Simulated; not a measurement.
# Li5O4Sb, r2SCAN: a self-consistent calculation at fixed positions

Program: an electronic-structure code (development build), plane waves with its own PAW datasets. The cell is a crystal's, with a point defect. It was generated, and needn't be a real material.

## Input

Lengths are in Å, energies in eV and positions fractional. Keys for the starting density, mixing and convergence are left out.

```yaml
crystal:
  lattice:
    - [0.030986, 4.017873, 0.037805]
    - [4.944413, -1.971121, -0.049551]
    - [1.962073, -0.037259, -5.499109]
  atoms:
    - { symbol: Li, position: [0.298402, 0.605459, 0.851316] }
    - { symbol: Li, position: [0.696328, 0.37904, 0.153319] }
    - { symbol: O, position: [0.139932, 0.29051, 0.173523] }
    - { symbol: Sb, position: [0.995727, 0.992164, 0.000546] }
    - { symbol: O, position: [0.164492, 0.318334, 0.68289] }
    - { symbol: O, position: [0.840537, 0.677251, 0.320376] }
    - { symbol: Li, position: [0.008318, 0.999093, 0.497464] }
    - { symbol: Li, position: [0.288875, 0.569387, 0.349981] }
    - { symbol: Li, position: [0.712196, 0.424562, 0.646605] }
    - { symbol: O, position: [0.489906, 0.994726, 0.007835] }
kpoints:
  mp_grid: { grid: [5, 4, 4], shift: [0.5, 0.5, 0.5] }
magnetization:
  spin_polarized: false
scf:
  occupations: { method: methfessel_paxton, width: 0.2031 }
  lower_state_search: "off"
hamiltonian:
  pseudopotentials: { kind: paw }
  xc: r2scan
basis:
  ecutwfc: 500
```

## Result

- Free energy: -9805.6592 eV per cell, -980.5659 eV per atom (its zero depends on the PAW datasets)
- Energy extrapolated to zero smearing: -9805.6592 eV per cell
- Valence electrons: 54
- k-points at the start of the run: 40
- Spin: not polarised

Electrons near each atom are the smooth valence density's integral over a sphere (radii in Å: Li 1.40, O 0.95, Sb 1.40). The spheres may overlap, only waves up to 11 Å⁻¹ are summed, and the values aren't ionic charges.

| Atom | Electrons |
|---|---|
| Li 1 | 3.15 |
| Li 2 | 3.25 |
| O 3 | 5.76 |
| Sb 4 | 13.72 |
| O 5 | 5.77 |
| O 6 | 5.78 |
| Li 7 | 3.03 |
| Li 8 | 3.58 |
| Li 9 | 3.35 |
| O 10 | 5.81 |

Long-wave Fourier components of the smooth valence density, as its integral over the cell times exp(-iG·r), in electrons:

| h k l | d, Å | Re | Im |
|---|---|---|---|
| 0 0 1 | 5.486 | 13.4 | -5.36 |
| 0 1 0 | 4.660 | 5.35 | -4.73 |
| 0 1 1 | 4.364 | 19.5 | -0.62 |
| 1 0 0 | 3.717 | 13.7 | -4.12 |
| 1 -1 0 | 3.661 | 13.3 | 3.48 |
| 1 -1 -1 | 3.284 | 5.00 | 3.65 |
| 1 0 1 | 3.263 | 5.71 | -4.19 |
| 0 1 -1 | 3.071 | 10.3 | -2.32 |
| 1 0 -1 | 2.920 | -2.37 | 0.68 |
| 1 -1 1 | 2.852 | -2.40 | -0.17 |
| 0 1 2 | 2.824 | 5.75 | 3.64 |
| 0 0 2 | 2.743 | 3.81 | -3.61 |
| 1 1 1 | 2.523 | 3.63 | 2.93 |
| 1 -2 -1 | 2.498 | 4.25 | -3.51 |

This state isn't known to be the ground state.
